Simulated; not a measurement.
# CrP6K3, r2SCANh: a self-consistent calculation at fixed positions

Program: an electronic-structure code (development build), plane waves with its own PAW datasets. The cell is a known structure type with other elements put in, then strained and with its atoms displaced. It was generated, and needn't be a real material.

## Input

Lengths are in Å, energies in eV and positions fractional. Keys for the starting density, mixing and convergence are left out.

```yaml
crystal:
  lattice:
    - [-0.066758, 4.567438, 4.54459]
    - [4.562935, -0.004485, 4.482317]
    - [4.615229, 4.557459, -0.056779]
  atoms:
    - { symbol: Cr, position: [0.991004, 0.987914, 0.000817] }
    - { symbol: P, position: [0.773295, 0.230048, 0.2157] }
    - { symbol: P, position: [0.229761, 0.765188, 0.237763] }
    - { symbol: P, position: [0.230607, 0.764706, 0.781251] }
    - { symbol: P, position: [0.763384, 0.235342, 0.769434] }
    - { symbol: P, position: [0.230737, 0.232152, 0.786523] }
    - { symbol: P, position: [0.768688, 0.770434, 0.223151] }
    - { symbol: K, position: [0.247559, 0.235212, 0.265945] }
    - { symbol: K, position: [0.754739, 0.75218, 0.746476] }
    - { symbol: K, position: [0.497552, 0.503785, 0.495704] }
kpoints:
  mp_grid: { grid: [2, 3, 2], shift: [0, 0, 0] }
magnetization:
  spin_polarized: false
scf:
  occupations: { method: fermi_dirac }
hamiltonian:
  pseudopotentials: { kind: paw }
  xc: r2scanh
basis:
  ecutwfc: 500
```

## Result

The hybrid ran on the mesh above. Its free energy and density were then corrected to a 4×4×4 mesh, by adding the change that an r2SCAN run showed between the two meshes.

- Free energy: -12554.8016 eV per cell, -1255.4802 eV per atom (its zero depends on the PAW datasets)
- Valence electrons: 71
- k-points at the start of the run: 8
- Spin: not polarised

Electrons near each atom are the smooth valence density's integral over a sphere (radii in Å: Cr 1.40, P 1.39, K 1.40). The spheres may overlap, only waves up to 11 Å⁻¹ are summed, and the values aren't ionic charges.

| Atom | Electrons |
|---|---|
| Cr 1 | 15.31 |
| P 2 | 4.48 |
| P 3 | 4.45 |
| P 4 | 4.57 |
| P 5 | 4.51 |
| P 6 | 4.39 |
| P 7 | 4.71 |
| K 8 | 7.93 |
| K 9 | 7.93 |
| K 10 | 8.64 |

Long-wave Fourier components of the smooth valence density, as its integral over the cell times exp(-iG·r), in electrons:

| h k l | d, Å | Re | Im |
|---|---|---|---|
| 1 0 0 | 5.337 | 7.75 | 0.55 |
| 0 0 1 | 5.322 | 7.60 | -0.26 |
| 0 1 0 | 5.241 | 7.86 | 1.13 |
| 1 1 1 | 5.235 | 6.89 | 1.41 |
| 0 1 1 | 4.621 | 11.8 | 0.28 |
| 1 0 1 | 4.565 | 11.5 | 1.33 |
| 1 1 0 | 4.541 | 11.5 | 1.25 |
| 1 0 -1 | 3.282 | 22.6 | 1.06 |
| 1 -1 0 | 3.253 | 22.3 | -0.43 |
| 1 1 2 | 3.243 | 22.3 | 0.75 |
| 2 1 1 | 3.221 | 22.0 | 1.96 |
| 0 1 -1 | 3.217 | 22.1 | 1.24 |
| 1 2 1 | 3.198 | 21.9 | 2.41 |
| 1 -1 -1 | 2.802 | 3.61 | -0.09 |

This state isn't known to be the ground state.
